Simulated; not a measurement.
# GeBaAg2Se4, r2SCAN: a self-consistent calculation at fixed positions

Program: an electronic-structure code (development build), plane waves with its own PAW datasets. The cell is strained, with displaced atoms. It was generated, and needn't be a real material.

## Input

Lengths are in Å, energies in eV and positions fractional. Keys for the starting density, mixing and convergence are left out.

```yaml
crystal:
  lattice:
    - [-3.691114, 3.745443, 4.277484]
    - [3.580679, -3.673871, 4.120053]
    - [3.609781, 3.594834, -4.214497]
  atoms:
    - { symbol: Ge, position: [0.476297, 0.516208, 0.993205] }
    - { symbol: Ba, position: [0.944963, 0.976902, 0.960745] }
    - { symbol: Ag, position: [0.703075, 0.203528, 0.484666] }
    - { symbol: Ag, position: [0.297976, 0.772636, 0.48358] }
    - { symbol: Se, position: [0.860335, 0.843004, 0.378811] }
    - { symbol: Se, position: [0.432937, 0.458858, 0.604532] }
    - { symbol: Se, position: [0.172453, 0.551141, 0.004501] }
    - { symbol: Se, position: [0.48638, 0.077819, 0.955958] }
kpoints:
  mp_grid: { grid: [3, 4, 4], shift: [0.0, 0.5, 0.5] }
magnetization:
  spin_polarized: false
scf:
  occupations: { method: fermi_dirac }
  lower_state_search: "off"
hamiltonian:
  pseudopotentials: { kind: paw }
  xc: r2scan
basis:
  ecutwfc: 500
```

## Result

- Free energy: -47393.4144 eV per cell, -5924.1768 eV per atom (its zero depends on the PAW datasets)
- Energy extrapolated to zero smearing: -47393.4134 eV per cell
- Valence electrons: 126
- k-points at the start of the run: 24
- Spin: not polarised

Electrons near each atom are the smooth valence density's integral over a sphere (radii in Å: Ge 1.40, Ba 1.40, Ag 1.40, Se 1.40). The spheres may overlap, only waves up to 11 Å⁻¹ are summed, and the values aren't ionic charges.

| Atom | Electrons |
|---|---|
| Ge 1 | 13.17 |
| Ba 2 | 7.29 |
| Ag 3 | 17.88 |
| Ag 4 | 18.10 |
| Se 5 | 15.04 |
| Se 6 | 15.10 |
| Se 7 | 15.27 |
| Se 8 | 15.02 |

Long-wave Fourier components of the smooth valence density, as the integral over the cell of the density times exp(-iG·r), in electrons:

| h k l | d, Å | Re | Im |
|---|---|---|---|
| 1 0 0 | 5.571 | -26.8 | -8.03 |
| 1 0 -1 | 5.531 | -9.80 | -0.40 |
| 0 1 -1 | 5.480 | -21.0 | 3.54 |
| 0 1 0 | 5.391 | -4.95 | 8.67 |
| 1 -1 0 | 5.191 | -8.75 | 9.55 |
| 0 0 1 | 5.080 | -8.11 | 1.13 |
| 1 1 -1 | 4.197 | -31.4 | -1.19 |
| 1 -1 1 | 3.669 | 5.62 | 3.51 |
| 1 -1 -1 | 3.594 | 5.83 | 1.91 |
| 2 0 -1 | 3.314 | 33.5 | -30.4 |
| 1 1 -2 | 3.247 | 33.7 | 31.5 |
| 1 1 0 | 3.225 | 29.5 | 37.8 |
| 0 2 -1 | 3.216 | 41.9 | -39.6 |
| 2 -1 0 | 3.097 | 14.2 | 16.5 |

This state isn't known to be the ground state.
